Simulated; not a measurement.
# H2W2O8, revPBE: a self-consistent calculation at fixed positions

Program: an electronic-structure code (development build), plane waves with its own PAW datasets. The cell is a known structure type with other elements put in, at an estimated volume. It was generated, and needn't be a real material.

## Input

Lengths are in Å, energies in eV and positions fractional. Keys for the starting density, mixing and convergence are left out.

```yaml
crystal:
  lattice:
    - [4.283895, 2.694853, 0.0]
    - [4.283895, -2.694853, 0.0]
    - [0.171422, 0.0, -4.286606]
  atoms:
    - { symbol: H, position: [0.259, 0.259, 0.5142] }
    - { symbol: H, position: [0.741, 0.741, 0.4858] }
    - { symbol: W, position: [0.7716, 0.2284, 0.0] }
    - { symbol: W, position: [0.2284, 0.7716, 0.0] }
    - { symbol: O, position: [0.3953, 0.9055, 0.6988] }
    - { symbol: O, position: [0.0945, 0.6047, 0.3012] }
    - { symbol: O, position: [0.6047, 0.0945, 0.3012] }
    - { symbol: O, position: [0.9055, 0.3953, 0.6988] }
    - { symbol: O, position: [0.1141, 0.1141, 0.2209] }
    - { symbol: O, position: [0.8859, 0.8859, 0.7791] }
    - { symbol: O, position: [0.4023, 0.4023, 0.8025] }
    - { symbol: O, position: [0.5977, 0.5977, 0.1975] }
kpoints:
  mp_grid: { grid: [4, 4, 4], shift: [0.5, 0.5, 0.5] }
magnetization:
  spin_polarized: false
scf:
  occupations: { method: fermi_dirac }
  lower_state_search: "off"
hamiltonian:
  pseudopotentials: { kind: paw }
  xc: revpbe
basis:
  ecutwfc: 420
```

## Result

- Free energy: -25354.5409 eV per cell, -2112.8784 eV per atom (its zero depends on the PAW datasets)
- Energy extrapolated to zero smearing: -25354.4237 eV per cell
- Valence electrons: 78
- k-points at the start of the run: 20
- Spin: not polarised

Electrons near each atom are the smooth valence density's integral over a sphere (radii in Å: H 0.66, W 1.40, O 0.95). The spheres may overlap, only waves up to 11 Å⁻¹ are summed, and the values aren't ionic charges.

| Atom | Electrons |
|---|---|
| H 1 | 0.35 |
| H 2 | 0.35 |
| W 3 | 14.61 |
| W 4 | 14.61 |
| O 5 | 5.68 |
| O 6 | 5.68 |
| O 7 | 5.68 |
| O 8 | 5.68 |
| O 9 | 5.86 |
| O 10 | 5.86 |
| O 11 | 5.81 |
| O 12 | 5.81 |

Long-wave Fourier components of the smooth valence density, as its integral over the cell times exp(-iG·r), in electrons:

| h k l | d, Å | Re | Im |
|---|---|---|---|
| 0 1 0 | 4.561 | 2.35 | 0.00 |
| 1 0 0 | 4.561 | 2.35 | 0.00 |
| 0 0 1 | 4.287 | 16.8 | 0.00 |
| 1 1 0 | 4.280 | 16.5 | 0.00 |
| 0 1 1 | 3.157 | 0.52 | 0.00 |
| 1 0 1 | 3.157 | 0.52 | 0.00 |
| 1 1 1 | 3.091 | 18.1 | 0.00 |
| 0 1 -1 | 3.091 | 1.18 | 0.00 |
| 1 0 -1 | 3.091 | 1.18 | 0.00 |
| 1 1 -1 | 2.970 | 18.4 | 0.00 |
| 1 -1 0 | 2.695 | -11.2 | 0.00 |
| 1 2 0 | 2.522 | -0.90 | 0.00 |
| 2 1 0 | 2.522 | -0.90 | 0.00 |
| 1 -1 1 | 2.281 | -2.14 | 0.00 |

This state isn't known to be the ground state.
